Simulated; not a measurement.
# Tb4Cu4H8, PBE: a self-consistent calculation at fixed positions

Program: an electronic-structure code (development build), plane waves with its own PAW datasets. The cell is a known structure type with other elements put in, then strained and with its atoms displaced. It was generated, and needn't be a real material.

## Input

Lengths are in Å, energies in eV and positions fractional. Keys for the starting density, mixing and convergence are left out.

```yaml
crystal:
  lattice:
    - [11.452678, 0.257733, -0.067215]
    - [0.076506, 3.338775, 0.026732]
    - [-0.031605, 0.042344, 5.355334]
  atoms:
    - { symbol: Tb, position: [0.13429, 0.243803, 0.500015] }
    - { symbol: Tb, position: [0.36626, 0.731784, 0.98068] }
    - { symbol: Tb, position: [0.62787, 0.239787, 0.996319] }
    - { symbol: Tb, position: [0.86585, 0.748698, 0.50238] }
    - { symbol: Cu, position: [0.446722, 0.247515, 0.379446] }
    - { symbol: Cu, position: [0.045974, 0.758745, 0.882118] }
    - { symbol: Cu, position: [0.937565, 0.26146, 0.115938] }
    - { symbol: Cu, position: [0.555922, 0.753132, 0.61855] }
    - { symbol: H, position: [0.287848, 0.244722, 0.220937] }
    - { symbol: H, position: [0.209206, 0.791289, 0.728] }
    - { symbol: H, position: [0.792705, 0.25609, 0.276076] }
    - { symbol: H, position: [0.711597, 0.758889, 0.774751] }
    - { symbol: H, position: [0.463776, 0.242941, 0.767535] }
    - { symbol: H, position: [0.035243, 0.735471, 0.255043] }
    - { symbol: H, position: [0.964144, 0.244516, 0.734703] }
    - { symbol: H, position: [0.535508, 0.745131, 0.249661] }
kpoints:
  mp_grid: { grid: [2, 5, 4], shift: [0.0, 0.0, 0.5] }
magnetization:
  spin_polarized: false
scf:
  occupations: { method: fermi_dirac }
  lower_state_search: "off"
hamiltonian:
  pseudopotentials: { kind: paw }
  xc: pbe
basis:
  ecutwfc: 420
```

## Result

- Free energy: -66384.1315 eV per cell, -4149.0082 eV per atom (its zero depends on the PAW datasets)
- Energy extrapolated to zero smearing: -66382.5681 eV per cell
- Valence electrons: 160
- k-points at the start of the run: 20
- Spin: not polarised

Electrons near each atom are the smooth valence density's integral over a sphere (radii in Å: Tb 1.40, Cu 1.40, H 0.66). The spheres may overlap, only waves up to 11 Å⁻¹ are summed, and the values aren't ionic charges.

| Atom | Electrons |
|---|---|
| Tb 1 | 16.96 |
| Tb 2 | 16.97 |
| Tb 3 | 16.99 |
| Tb 4 | 16.98 |
| Cu 5 | 18.54 |
| Cu 6 | 18.57 |
| Cu 7 | 18.57 |
| Cu 8 | 18.61 |
| H 9 | 0.65 |
| H 10 | 0.67 |
| H 11 | 0.67 |
| H 12 | 0.66 |
| H 13 | 0.64 |
| H 14 | 0.62 |
| H 15 | 0.63 |
| H 16 | 0.62 |

Long-wave Fourier components of the smooth valence density, as its integral over the cell times exp(-iG·r), in electrons:

| h k l | d, Å | Re | Im |
|---|---|---|---|
| 1 0 0 | 11.443 | -0.55 | 1.63 |
| 2 0 0 | 5.722 | 48.2 | 2.31 |
| 0 0 1 | 5.354 | 0.30 | 2.55 |
| 1 0 -1 | 4.873 | 4.82 | 1.26 |
| 1 0 1 | 4.827 | 6.36 | 0.05 |
| 2 0 -1 | 3.934 | -24.8 | 1.30 |
| 2 0 1 | 3.886 | 27.5 | 3.16 |
| 3 0 0 | 3.814 | -1.17 | 4.23 |
| 0 1 0 | 3.336 | 0.24 | -0.07 |
| 1 1 0 | 3.243 | -0.66 | 1.36 |
| 1 -1 0 | 3.164 | 0.46 | -0.66 |
| 3 0 -1 | 3.125 | 60.7 | -1.96 |
| 3 0 1 | 3.089 | 60.4 | 6.89 |
| 2 1 0 | 2.941 | -6.61 | -3.08 |

This state isn't known to be the ground state.
